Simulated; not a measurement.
# BaGa2Si2, PBEsol: a self-consistent calculation at fixed positions

Program: an electronic-structure code (development build), plane waves with its own PAW datasets. The cell is a known structure type with other elements put in, then strained and with its atoms displaced. It was generated, and needn't be a real material.

## Input

Lengths are in Å, energies in eV and positions fractional. Keys for the starting density, mixing and convergence are left out.

```yaml
crystal:
  lattice:
    - [4.303581, -0.149912, 0.019121]
    - [-2.281618, 4.054977, 0.039361]
    - [0.030593, 0.090381, 6.940589]
  atoms:
    - { symbol: Ba, position: [0.946761, 0.944767, 0.941674], spin: 0.2 }
    - { symbol: Ga, position: [0.286168, 0.735708, 0.610224], spin: 0.2 }
    - { symbol: Ga, position: [0.696026, 0.388342, 0.357015], spin: 0.2 }
    - { symbol: Si, position: [0.358689, 0.721945, 0.231227], spin: 0.2 }
    - { symbol: Si, position: [0.716324, 0.40066, 0.790101], spin: 0.2 }
kpoints:
  mp_grid: { grid: [5, 5, 3], shift: [0.0, 0.5, 0.0] }
magnetization:
  spin_polarized: true
scf:
  occupations: { method: fermi_dirac, width: 0.0901 }
hamiltonian:
  pseudopotentials: { kind: paw }
  xc: pbesol
basis:
  ecutwfc: 420
total_charge: 1.0
```

## Result

- Free energy: -14597.9230 eV per cell, -2919.5846 eV per atom (its zero depends on the PAW datasets)
- Energy extrapolated to zero smearing: -14597.8815 eV per cell
- Valence electrons: 43
- k-points at the start of the run: 38
- Spin: collinear, with every site's spin moment under 0.01 μB

Electrons near each atom are the smooth valence density's integral over a sphere (radii in Å: Ba 1.40, Ga 1.40, Si 1.40). The spheres may overlap, only waves up to 11 Å⁻¹ are summed, and the values aren't ionic charges.

| Atom | Electrons |
|---|---|
| Ba 1 | 7.55 |
| Ga 2 | 11.85 |
| Ga 3 | 11.71 |
| Si 4 | 3.00 |
| Si 5 | 3.26 |

Long-wave Fourier components of the smooth valence density, as its integral over the cell times exp(-iG·r), in electrons:

| h k l | d, Å | Re | Im |
|---|---|---|---|
| 0 0 1 | 6.939 | -8.02 | 1.06 |
| 0 1 0 | 3.972 | -5.83 | 6.18 |
| 1 -1 0 | 3.891 | -10.2 | -6.75 |
| 1 0 0 | 3.676 | -2.52 | 1.60 |
| 0 1 1 | 3.486 | -0.59 | 3.52 |
| 0 0 2 | 3.469 | 0.14 | 3.26 |
| 0 1 -1 | 3.409 | 18.0 | -7.97 |
| 1 -1 -1 | 3.399 | 19.4 | 4.32 |
| 1 -1 1 | 3.389 | 6.21 | 1.69 |
| 1 0 1 | 3.277 | 17.0 | 5.98 |
| 1 0 -1 | 3.221 | -3.38 | -0.01 |
| 0 1 2 | 2.647 | 17.0 | -1.09 |
| 1 -1 -2 | 2.594 | -8.87 | -4.21 |
| 1 -1 2 | 2.585 | 12.1 | 8.82 |

This state isn't known to be the ground state.
